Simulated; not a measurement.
# Rh4Ti4As4, PBEsol: a self-consistent calculation at fixed positions

Program: an electronic-structure code (development build), plane waves with its own PAW datasets. The cell is strained, with displaced atoms. It was generated, and needn't be a real material.

## Input

Lengths are in Å, energies in eV and positions fractional. Keys for the starting density, mixing and convergence are left out.

```yaml
crystal:
  lattice:
    - [6.179719, 0.016513, -0.018138]
    - [0.009949, 3.846039, -0.011036]
    - [-0.021156, -0.021366, 7.215529]
  atoms:
    - { symbol: Rh, position: [0.858663, 0.247998, 0.054551] }
    - { symbol: Rh, position: [0.639232, 0.732538, 0.582774] }
    - { symbol: Rh, position: [0.339072, 0.240972, 0.439416] }
    - { symbol: Rh, position: [0.170408, 0.724579, 0.939058] }
    - { symbol: Ti, position: [0.94508, 0.228802, 0.660932] }
    - { symbol: Ti, position: [0.523185, 0.752296, 0.196602] }
    - { symbol: Ti, position: [0.457912, 0.241666, 0.815125] }
    - { symbol: Ti, position: [0.025604, 0.756297, 0.30537] }
    - { symbol: As, position: [0.249223, 0.253816, 0.128921] }
    - { symbol: As, position: [0.271502, 0.749112, 0.616546] }
    - { symbol: As, position: [0.714581, 0.263907, 0.381002] }
    - { symbol: As, position: [0.749226, 0.73628, 0.876409] }
kpoints:
  mp_grid: { grid: [3, 5, 3], shift: [0.5, 0.5, 0.0] }
magnetization:
  spin_polarized: false
scf:
  occupations: { method: fermi_dirac }
  lower_state_search: "off"
hamiltonian:
  pseudopotentials: { kind: paw }
  xc: pbesol
basis:
  ecutwfc: 420
```

## Result

- Free energy: -54512.4933 eV per cell, -4542.7078 eV per atom (its zero depends on the PAW datasets)
- Energy extrapolated to zero smearing: -54512.3925 eV per cell
- Valence electrons: 176
- k-points at the start of the run: 23
- Spin: not polarised

Electrons near each atom are the smooth valence density's integral over a sphere (radii in Å: Rh 1.40, Ti 1.40, As 1.40). The spheres may overlap, only waves up to 11 Å⁻¹ are summed, and the values aren't ionic charges.

| Atom | Electrons |
|---|---|
| Rh 1 | 16.63 |
| Rh 2 | 16.97 |
| Rh 3 | 16.93 |
| Rh 4 | 16.67 |
| Ti 5 | 10.98 |
| Ti 6 | 11.08 |
| Ti 7 | 11.10 |
| Ti 8 | 10.95 |
| As 9 | 14.89 |
| As 10 | 14.94 |
| As 11 | 14.80 |
| As 12 | 14.83 |

Long-wave Fourier components of the smooth valence density, as the integral over the cell of the density times exp(-iG·r), in electrons:

| h k l | d, Å | Re | Im |
|---|---|---|---|
| 0 0 1 | 7.215 | -1.41 | 0.76 |
| 1 0 0 | 6.180 | -5.97 | -2.31 |
| 1 0 -1 | 4.707 | 20.9 | 1.62 |
| 1 0 1 | 4.680 | 14.2 | -2.92 |
| 0 1 0 | 3.846 | -2.81 | -0.13 |
| 0 0 2 | 3.608 | 12.9 | -2.60 |
| 0 1 -1 | 3.402 | 17.7 | 2.15 |
| 0 1 1 | 3.386 | -21.1 | 0.86 |
| 1 1 0 | 3.273 | 1.43 | -3.15 |
| 1 -1 0 | 3.258 | -0.09 | 0.95 |
| 1 0 -2 | 3.123 | 12.7 | -0.25 |
| 1 0 2 | 3.108 | -6.42 | -4.10 |
| 2 0 0 | 3.090 | -28.1 | 2.77 |
| 1 1 -1 | 2.990 | -4.10 | 1.80 |

This state isn't known to be the ground state.
